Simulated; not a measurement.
# NaBeH3, LDA: a self-consistent calculation at fixed positions

Program: an electronic-structure code (development build), plane waves with its own PAW datasets. The cell is disordered. It was generated, and needn't be a real material.

## Input

Lengths are in Å, energies in eV and positions fractional. Keys for the starting density, mixing and convergence are left out.

```yaml
crystal:
  lattice:
    - [3.181605, 0.479581, -0.173507]
    - [-0.006081, 2.941746, -0.372136]
    - [0.11635, 0.417079, 3.87242]
  atoms:
    - { symbol: Na, position: [0.558233, 0.193548, 0.724483] }
    - { symbol: Be, position: [0.786103, 0.650135, 0.229073] }
    - { symbol: H, position: [0.331586, 0.711822, 0.39855] }
    - { symbol: H, position: [0.06121, 0.138061, 0.056642] }
    - { symbol: H, position: [0.026316, 0.654666, 0.72257] }
kpoints:
  mp_grid: { grid: [6, 6, 5], shift: [0.5, 0.0, 0.0] }
magnetization:
  spin_polarized: false
scf:
  occupations: { method: fermi_dirac }
  lower_state_search: "off"
hamiltonian:
  pseudopotentials: { kind: paw }
  xc: lda
basis:
  ecutwfc: 420
```

## Result

- Free energy: -1599.4318 eV per cell, -319.8864 eV per atom (its zero depends on the PAW datasets)
- Energy extrapolated to zero smearing: -1599.4240 eV per cell
- Valence electrons: 14
- k-points at the start of the run: 90
- Spin: not polarised

Electrons near each atom are the smooth valence density's integral over a sphere (radii in Å: Na 1.40, Be 1.31, H 0.66). The spheres may overlap, only waves up to 11 Å⁻¹ are summed, and the values aren't ionic charges.

| Atom | Electrons |
|---|---|
| Na 1 | 8.75 |
| Be 2 | 1.77 |
| H 3 | 0.65 |
| H 4 | 0.61 |
| H 5 | 0.62 |

Long-wave Fourier components of the smooth valence density, as its integral over the cell times exp(-iG·r), in electrons:

| h k l | d, Å | Re | Im |
|---|---|---|---|
| 0 0 1 | 3.896 | -1.11 | 6.36 |
| 1 0 0 | 3.184 | -5.22 | 2.06 |
| 0 1 0 | 2.930 | 1.84 | -5.09 |
| 1 0 -1 | 2.472 | 3.87 | 4.91 |
| 1 0 1 | 2.459 | -0.60 | -5.10 |
| 0 1 -1 | 2.362 | -5.17 | -1.84 |
| 1 1 0 | 2.341 | 0.38 | 5.59 |
| 0 1 1 | 2.322 | 5.41 | 1.71 |
| 1 1 -1 | 2.023 | 5.86 | -0.71 |
| 1 -1 0 | 2.009 | -3.72 | -3.75 |
| 1 1 1 | 1.991 | -6.07 | -1.60 |
| 0 0 2 | 1.948 | -4.98 | -1.68 |
| 1 -1 1 | 1.792 | 5.11 | -2.76 |
| 1 -1 -1 | 1.779 | -3.19 | 3.92 |

This state isn't known to be the ground state.
